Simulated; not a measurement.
# PLu, r2SCAN: a self-consistent calculation at fixed positions

Program: an electronic-structure code (development build), plane waves with its own PAW datasets. The cell is a known structure type with other elements put in, then strained and with its atoms displaced. It was generated, and needn't be a real material.

## Input

Lengths are in Å, energies in eV and positions fractional. Keys for the starting density, mixing and convergence are left out.

```yaml
crystal:
  lattice:
    - [3.575736, 0.21296, 0.089928]
    - [0.21296, 3.382285, -0.096303]
    - [0.089928, -0.096303, 3.354838]
  atoms:
    - { symbol: P, position: [0.014077, 0.987977, 0.014681] }
    - { symbol: Lu, position: [0.442883, 0.57935, 0.523091] }
kpoints:
  mp_grid: { grid: [5, 5, 5], shift: [0.0, 0.0, 0.0] }
magnetization:
  spin_polarized: false
scf:
  occupations: { method: fermi_dirac, width: 0.0115 }
  lower_state_search: "off"
hamiltonian:
  pseudopotentials: { kind: paw }
  xc: r2scan
basis:
  ecutwfc: 500
```

## Result

- Free energy: -15504.8151 eV per cell, -7752.4075 eV per atom (its zero depends on the PAW datasets)
- Energy extrapolated to zero smearing: -15504.8151 eV per cell
- Valence electrons: 30
- k-points at the start of the run: 63
- Spin: not polarised

Electrons near each atom are the smooth valence density's integral over a sphere (radii in Å: P 1.39, Lu 1.40). The spheres may overlap, only waves up to 11 Å⁻¹ are summed, and the values aren't ionic charges.

| Atom | Electrons |
|---|---|
| P 1 | 4.70 |
| Lu 2 | 22.97 |

Long-wave Fourier components of the smooth valence density, as its integral over the cell times exp(-iG·r), in electrons:

| h k l | d, Å | Re | Im |
|---|---|---|---|
| 1 0 0 | 3.551 | -15.0 | -6.89 |
| 0 1 0 | 3.359 | -13.7 | 8.99 |
| 0 0 1 | 3.347 | -15.7 | 2.45 |
| 1 1 0 | 2.607 | 16.9 | -2.21 |
| 1 0 1 | 2.508 | 16.1 | 3.05 |
| 0 1 -1 | 2.448 | 15.1 | -5.02 |
| 1 0 -1 | 2.369 | 13.6 | 6.99 |
| 1 -1 0 | 2.301 | 10.0 | 10.6 |
| 0 1 1 | 2.301 | 12.1 | -8.51 |
| 1 1 -1 | 2.063 | -12.6 | -0.01 |
| 1 1 1 | 2.051 | -12.1 | 3.58 |
| 1 -1 1 | 1.971 | -9.24 | -8.13 |
| 1 -1 -1 | 1.830 | -6.32 | -9.69 |
| 2 0 0 | 1.776 | 8.20 | 7.16 |

This state isn't known to be the ground state.
